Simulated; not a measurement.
# Pd7ZnSn4, PBE: a self-consistent calculation at fixed positions

Program: an electronic-structure code (development build), plane waves with its own PAW datasets. The cell is a crystal's, with a point defect. It was generated, and needn't be a real material.

## Input

Lengths are in Å, energies in eV and positions fractional. Keys for the starting density, mixing and convergence are left out.

```yaml
crystal:
  lattice:
    - [2.062838, 2.021575, 4.582862]
    - [5.996688, -1.923779, -4.542479]
    - [2.064721, 6.026867, -4.567412]
  atoms:
    - { symbol: Pd, position: [0.1705, 0.054277, 0.62007] }
    - { symbol: Pd, position: [0.71552, 0.550119, 0.629156] }
    - { symbol: Pd, position: [0.938772, 0.307473, 0.126277] }
    - { symbol: Pd, position: [0.441828, 0.812477, 0.152121] }
    - { symbol: Pd, position: [0.588387, 0.188352, 0.882216] }
    - { symbol: Pd, position: [0.074311, 0.695304, 0.889064] }
    - { symbol: Pd, position: [0.339858, 0.434507, 0.364189] }
    - { symbol: Zn, position: [0.800359, 0.924466, 0.372719] }
    - { symbol: Sn, position: [0.009413, 0.041622, 0.996555] }
    - { symbol: Sn, position: [0.487751, 0.486064, 0.032647] }
    - { symbol: Sn, position: [0.737424, 0.234786, 0.498532] }
    - { symbol: Sn, position: [0.234879, 0.734009, 0.529209] }
kpoints:
  mp_grid: { grid: [4, 3, 3], shift: [0.0, 0.0, 0.5] }
magnetization:
  spin_polarized: false
scf:
  occupations: { method: fermi_dirac }
  lower_state_search: "off"
hamiltonian:
  pseudopotentials: { kind: paw }
  xc: pbe
basis:
  ecutwfc: 420
```

## Result

- Free energy: -76226.2746 eV per cell, -6352.1896 eV per atom (its zero depends on the PAW datasets)
- Energy extrapolated to zero smearing: -76226.1739 eV per cell
- Valence electrons: 194
- k-points at the start of the run: 19
- Spin: not polarised

Electrons near each atom are the smooth valence density's integral over a sphere (radii in Å: Pd 1.40, Zn 1.40, Sn 1.40). The spheres may overlap, only waves up to 11 Å⁻¹ are summed, and the values aren't ionic charges.

| Atom | Electrons |
|---|---|
| Pd 1 | 17.07 |
| Pd 2 | 17.08 |
| Pd 3 | 17.15 |
| Pd 4 | 17.10 |
| Pd 5 | 17.12 |
| Pd 6 | 17.06 |
| Pd 7 | 17.15 |
| Zn 8 | 11.06 |
| Sn 9 | 12.05 |
| Sn 10 | 12.05 |
| Sn 11 | 12.03 |
| Sn 12 | 12.04 |

Long-wave Fourier components of the smooth valence density, as its integral over the cell times exp(-iG·r), in electrons:

| h k l | d, Å | Re | Im |
|---|---|---|---|
| 0 0 1 | 7.332 | 3.99 | -0.71 |
| 0 1 0 | 6.982 | -4.72 | -6.16 |
| 0 1 1 | 6.220 | 0.39 | 1.64 |
| 1 0 0 | 5.179 | -0.19 | -1.64 |
| 1 -1 0 | 4.846 | -5.34 | -2.34 |
| 1 -1 -1 | 4.574 | -70.3 | 11.7 |
| 0 1 -1 | 4.370 | 3.63 | -8.43 |
| 1 0 -1 | 4.234 | 6.01 | -9.19 |
| 1 0 1 | 4.226 | -0.97 | 10.9 |
| 0 1 2 | 3.824 | 4.67 | -5.53 |
| 1 1 0 | 3.701 | 42.1 | -2.41 |
| 0 2 1 | 3.673 | 34.0 | 1.37 |
| 0 0 2 | 3.666 | 33.0 | -10.2 |
| 1 -1 1 | 3.662 | 36.9 | 1.93 |

This state isn't known to be the ground state.
